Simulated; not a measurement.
# I2Na2O8, a composed functional: a self-consistent calculation at fixed positions

Program: an electronic-structure code (development build), plane waves with its own PAW datasets. The cell matches entry 2106357 of the Crystallography Open Database, at 1.014 times its volume per atom.

## Input

Lengths are in Å, energies in eV and positions fractional. Keys for the starting density, mixing and convergence are left out.

```yaml
crystal:
  lattice:
    - [-2.68064352, 2.68064352, 6.00068356]
    - [2.68064352, -2.68064352, 6.00068356]
    - [2.68064352, 2.68064352, -6.00068356]
  atoms:
    - { symbol: I, position: [0.0, 0.0, 0.0] }
    - { symbol: I, position: [0.75, 0.25, 0.5] }
    - { symbol: Na, position: [0.5, 0.5, 0.0] }
    - { symbol: Na, position: [0.25, 0.75, 0.5] }
    - { symbol: O, position: [0.2307, 0.8465, 0.916] }
    - { symbol: O, position: [0.5965, 0.1805, 0.1158] }
    - { symbol: O, position: [0.9305, 0.3147, 0.084] }
    - { symbol: O, position: [0.0647, 0.4807, 0.8842] }
    - { symbol: O, position: [0.5193, 0.4035, 0.584] }
    - { symbol: O, position: [0.1535, 0.0695, 0.3842] }
    - { symbol: O, position: [0.8195, 0.9353, 0.416] }
    - { symbol: O, position: [0.6853, 0.7693, 0.6158] }
kpoints:
  mp_grid: { grid: [4, 4, 5], shift: [0.5, 0.5, 0.0] }
magnetization:
  spin_polarized: false
scf:
  occupations: { method: fermi_dirac }
  lower_state_search: "off"
hamiltonian:
  pseudopotentials: { kind: paw }
  xc: { exchange: rpbe, correlation: pbe }
basis:
  ecutwfc: 420
```

## Result

- Free energy: -22563.3327 eV per cell, -1880.2777 eV per atom (its zero depends on the PAW datasets)
- Energy extrapolated to zero smearing: -22563.3327 eV per cell
- Valence electrons: 100
- k-points at the start of the run: 40
- Spin: not polarised

Electrons near each atom are the smooth valence density's integral over a sphere (radii in Å: I 1.40, Na 1.40, O 0.95). The spheres may overlap, only waves up to 11 Å⁻¹ are summed, and the values aren't ionic charges.

| Atom | Electrons |
|---|---|
| I 1 | 16.77 |
| I 2 | 16.77 |
| Na 3 | 8.21 |
| Na 4 | 8.21 |
| O 5 | 5.74 |
| O 6 | 5.74 |
| O 7 | 5.74 |
| O 8 | 5.74 |
| O 9 | 5.74 |
| O 10 | 5.74 |
| O 11 | 5.74 |
| O 12 | 5.74 |

Long-wave Fourier components of the smooth valence density, as its integral over the cell times exp(-iG·r), in electrons:

| h k l | d, Å | Re | Im |
|---|---|---|---|
| 0 1 0 | 4.895 | 9.38 | -9.38 |
| 0 1 -1 | 4.895 | 9.38 | 9.38 |
| 1 0 0 | 4.895 | 9.38 | 9.38 |
| 1 0 -1 | 4.895 | 9.38 | -9.38 |
| 1 2 -2 | 3.206 | 8.27 | -8.27 |
| 1 2 -1 | 3.206 | 8.27 | 8.27 |
| 2 1 -2 | 3.206 | 8.27 | 8.27 |
| 2 1 -1 | 3.206 | 8.27 | -8.27 |
| 0 2 -1 | 3.205 | 35.3 | 0.00 |
| 1 1 0 | 3.205 | 35.3 | 0.00 |
| 1 1 -2 | 3.205 | 35.3 | 0.00 |
| 2 0 -1 | 3.205 | 35.3 | 0.00 |
| 2 2 -2 | 3.000 | 17.3 | 0.00 |
| 1 -1 1 | 2.681 | 9.24 | 0.00 |

This state isn't known to be the ground state.
